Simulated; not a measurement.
# CsTiCl3, a composed functional: a self-consistent calculation at fixed positions

Program: an electronic-structure code (development build), plane waves with its own PAW datasets. The cell is a known structure type with other elements put in, at an estimated volume. It was generated, and needn't be a real material.

## Input

Lengths are in Å, energies in eV and positions fractional. Keys for the starting density, mixing and convergence are left out.

```yaml
crystal:
  lattice:
    - [5.093559, 0.0, 0.0]
    - [0.0, 5.093559, 0.0]
    - [0.0, 0.0, 5.093559]
  atoms:
    - { symbol: Cs, position: [0.0, 0.0, 0.0], spin: 0.0 }
    - { symbol: Ti, position: [0.5, 0.5, 0.5], spin: 1.0 }
    - { symbol: Cl, position: [0.0, 0.5, 0.5], spin: 0.0 }
    - { symbol: Cl, position: [0.5, 0.0, 0.5], spin: 0.0 }
    - { symbol: Cl, position: [0.5, 0.5, 0.0], spin: 0.0 }
kpoints:
  mp_grid: { grid: [4, 4, 4], shift: [0, 0, 0] }
magnetization:
  spin_polarized: true
scf:
  occupations: { method: fermi_dirac }
hamiltonian:
  pseudopotentials: { kind: paw }
  xc:
    exchange: pbe
    correlation: pbe
    exx: { coeff: 0.412, omega: 0.266 }
basis:
  ecutwfc: 420
```

## Result

- Free energy: -11429.6262 eV per cell, -2285.9252 eV per atom (its zero depends on the PAW datasets)
- Energy extrapolated to zero smearing: -11429.6262 eV per cell
- Valence electrons: 42
- k-points at the start of the run: 10
- Spin: collinear
- Total spin moment of the cell: about 2.0 μB

Electrons near each atom are the smooth valence density's integral over a sphere (radii in Å: Cs 1.40, Ti 1.40, Cl 1.28). The spheres may overlap, only waves up to 11 Å⁻¹ are summed, and the values aren't ionic charges. The spin moments are the program's own, from other spheres that don't overlap.

| Atom | Electrons | Spin moment, μB |
|---|---|---|
| Cs 1 | 6.70 | 0.00 |
| Ti 2 | 10.69 | 1.60 |
| Cl 3 | 6.31 | 0.01 |
| Cl 4 | 6.31 | 0.01 |
| Cl 5 | 6.31 | 0.01 |

Long-wave Fourier components of the smooth valence density, as its integral over the cell times exp(-iG·r), in electrons:

| h k l | d, Å | Re | Im |
|---|---|---|---|
| 0 0 1 | 5.094 | -9.36 | 0.00 |
| 0 1 0 | 5.094 | -9.36 | 0.00 |
| 1 0 0 | 5.094 | -9.36 | 0.00 |
| 0 1 1 | 3.602 | 7.91 | 0.00 |
| 0 1 -1 | 3.602 | 7.83 | 0.00 |
| 1 0 1 | 3.602 | 7.83 | 0.00 |
| 1 0 -1 | 3.602 | 7.91 | 0.00 |
| 1 1 0 | 3.602 | 7.83 | 0.00 |
| 1 -1 0 | 3.602 | 7.91 | 0.00 |
| 1 1 1 | 2.941 | 6.00 | 0.00 |
| 1 1 -1 | 2.941 | 6.00 | 0.00 |
| 1 -1 1 | 2.941 | 6.00 | 0.00 |
| 1 -1 -1 | 2.941 | 5.95 | 0.00 |
| 0 0 2 | 2.547 | 16.4 | 0.00 |

This state isn't known to be the ground state.
